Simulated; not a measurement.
# Li12Hg4, r2SCAN: a self-consistent calculation at fixed positions

Program: an electronic-structure code (development build), plane waves with its own PAW datasets. The cell is a slab in vacuum. It was generated, and needn't be a real material.

## Input

Lengths are in Å, energies in eV and positions fractional. Keys for the starting density, mixing and convergence are left out.

```yaml
crystal:
  lattice:
    - [4.47748, 0.0, 0.0]
    - [2.133202, -3.826039, 0.0]
    - [0.0, 0.0, 30.96888324]
  atoms:
    - { symbol: Li, position: [0.599383, 0.49981, 0.37298234] }
    - { symbol: Li, position: [0.023334, 0.756895, 0.50195688] }
    - { symbol: Li, position: [0.312877, 0.129539, 0.61118213] }
    - { symbol: Li, position: [0.81703, 0.440594, 0.72553095] }
    - { symbol: Li, position: [0.9655, 0.788716, 0.30317328] }
    - { symbol: Li, position: [0.284598, 0.272762, 0.42464336] }
    - { symbol: Li, position: [0.695727, 0.448395, 0.54562638] }
    - { symbol: Li, position: [0.933524, 0.814633, 0.6707226] }
    - { symbol: Hg, position: [0.200495, 0.180299, 0.34660049] }
    - { symbol: Hg, position: [0.682656, 0.444145, 0.4682733] }
    - { symbol: Hg, position: [0.050906, 0.655926, 0.58452832] }
    - { symbol: Hg, position: [0.39379, 0.092735, 0.70356393] }
    - { symbol: Li, position: [0.558332, 0.587128, 0.27446905] }
    - { symbol: Li, position: [0.904092, 0.931189, 0.40478857] }
    - { symbol: Li, position: [0.286819, 0.227716, 0.53160144] }
    - { symbol: Li, position: [0.691953, 0.486428, 0.63760354] }
kpoints:
  mp_grid: { grid: [5, 5, 1], shift: [0.5, 0.5, 0.0] }
magnetization:
  spin_polarized: false
scf:
  occupations: { method: fermi_dirac }
  lower_state_search: "off"
hamiltonian:
  pseudopotentials: { kind: paw }
  xc: r2scan
efield:
  axis: 3
  dipole_correction: true
  amplitude: -0.29
basis:
  ecutwfc: 500
```

## Result

- Free energy: -57773.0410 eV per cell, -3610.8151 eV per atom (its zero depends on the PAW datasets)
- Energy extrapolated to zero smearing: -57772.9453 eV per cell
- Valence electrons: 116
- k-points at the start of the run: 13
- Spin: not polarised

Electrons near each atom are the smooth valence density's integral over a sphere (radii in Å: Li 1.40, Hg 1.40). The spheres may overlap, only waves up to 11 Å⁻¹ are summed, and the values aren't ionic charges.

| Atom | Electrons |
|---|---|
| Li 1 | 2.84 |
| Li 2 | 2.86 |
| Li 3 | 3.17 |
| Li 4 | 2.76 |
| Li 5 | 2.60 |
| Li 6 | 2.88 |
| Li 7 | 3.06 |
| Li 8 | 2.95 |
| Hg 9 | 18.67 |
| Hg 10 | 18.68 |
| Hg 11 | 18.81 |
| Hg 12 | 18.66 |
| Li 13 | 2.37 |
| Li 14 | 2.68 |
| Li 15 | 2.98 |
| Li 16 | 2.73 |

Long-wave Fourier components of the smooth valence density, as its integral over the cell times exp(-iG·r), in electrons:

| h k l | d, Å | Re | Im |
|---|---|---|---|
| 0 0 1 | 30.969 | -77.3 | 9.20 |
| 0 0 2 | 15.484 | 5.81 | -3.10 |
| 0 0 3 | 10.323 | 24.7 | -7.13 |
| 0 0 4 | 7.742 | -4.65 | 1.85 |
| 0 0 5 | 6.194 | -16.1 | 12.7 |
| 0 0 6 | 5.162 | 6.38 | -9.76 |
| 0 0 7 | 4.424 | 12.7 | -18.2 |
| 1 0 0 | 3.911 | 2.82 | -10.7 |
| 1 0 1 | 3.880 | -5.65 | -3.90 |
| 1 0 -1 | 3.880 | -7.50 | 6.14 |
| 0 0 8 | 3.871 | -12.7 | 44.3 |
| 0 1 0 | 3.826 | -8.65 | -13.8 |
| 1 1 0 | 3.818 | -18.8 | -7.84 |
| 0 1 1 | 3.797 | 8.29 | 10.5 |

This state isn't known to be the ground state.
